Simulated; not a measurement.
# Nd2F2Se2, r2SCAN +U: a self-consistent calculation at fixed positions

Program: an electronic-structure code (development build), plane waves with its own PAW datasets. The cell is a known structure type with other elements put in, at an estimated volume. It was generated, and needn't be a real material.

## Input

Lengths are in Å, energies in eV and positions fractional. Keys for the starting density, mixing and convergence are left out.

```yaml
crystal:
  lattice:
    - [4.066421, 0.0, 0.0]
    - [0.0, 4.066421, 0.0]
    - [0.0, 0.0, 7.149314]
  atoms:
    - { symbol: Nd, position: [0.25, 0.25, 0.2303] }
    - { symbol: Nd, position: [0.75, 0.75, 0.7697] }
    - { symbol: F, position: [0.75, 0.25, 0.0] }
    - { symbol: F, position: [0.25, 0.75, 0.0] }
    - { symbol: Se, position: [0.25, 0.25, 0.6478] }
    - { symbol: Se, position: [0.75, 0.75, 0.3522] }
kpoints:
  mp_grid: { grid: [5, 5, 3], shift: [0.5, 0.5, 0.5] }
magnetization:
  spin_polarized: false
scf:
  occupations: { method: fermi_dirac, width: 0.0102 }
hamiltonian:
  pseudopotentials: { kind: paw }
  xc: r2scan
  hubbard:
    projectors: all-electron-ortho-atomic
    sites: [{ species: Nd, l: f, u_eff: 2.89 }]
basis:
  ecutwfc: 500
```

## Result

- Free energy: -27270.7623 eV per cell, -4545.1271 eV per atom (its zero depends on the PAW datasets)
- Energy extrapolated to zero smearing: -27270.7597 eV per cell
- Valence electrons: 74
- k-points at the start of the run: 38 (the crystal's symmetry wasn't imposed)
- Spin: not polarised

Electrons near each atom are the smooth valence density's integral over a sphere (radii in Å: Nd 1.40, F 0.96, Se 1.40). The spheres may overlap, only waves up to 11 Å⁻¹ are summed, and the values aren't ionic charges.

| Atom | Electrons |
|---|---|
| Nd 1 | 11.35 |
| Nd 2 | 11.35 |
| F 3 | 6.73 |
| F 4 | 6.73 |
| Se 5 | 15.19 |
| Se 6 | 15.19 |

Eigenvalues of the Hubbard occupation matrices (for one spin):

- Nd 1 4f: 0.01 0.01 0.02 0.02 0.02 0.57 0.99
- Nd 2 4f: 0.01 0.01 0.02 0.02 0.02 0.57 0.99

Long-wave Fourier components of the smooth valence density, as its integral over the cell times exp(-iG·r), in electrons:

| h k l | d, Å | Re | Im |
|---|---|---|---|
| 0 0 1 | 7.149 | -1.47 | 0.00 |
| 0 0 2 | 3.575 | -10.3 | 0.00 |
| 0 1 1 | 3.535 | 3.95 | 0.00 |
| 0 1 -1 | 3.535 | -3.95 | 0.00 |
| 1 0 1 | 3.535 | 3.95 | 0.00 |
| 1 0 -1 | 3.535 | -3.95 | 0.00 |
| 1 1 0 | 2.875 | -22.8 | 0.00 |
| 1 -1 0 | 2.875 | 22.8 | 0.00 |
| 0 1 2 | 2.685 | -22.1 | 0.00 |
| 0 1 -2 | 2.685 | 22.1 | 0.00 |
| 1 0 2 | 2.685 | -22.1 | 0.00 |
| 1 0 -2 | 2.685 | 22.1 | 0.00 |
| 1 1 1 | 2.668 | 21.0 | 0.00 |
| 1 1 -1 | 2.668 | 21.0 | 0.00 |

A later search on this cell and these settings reached a state 1.9 meV per atom lower, so the state above isn't the ground state.
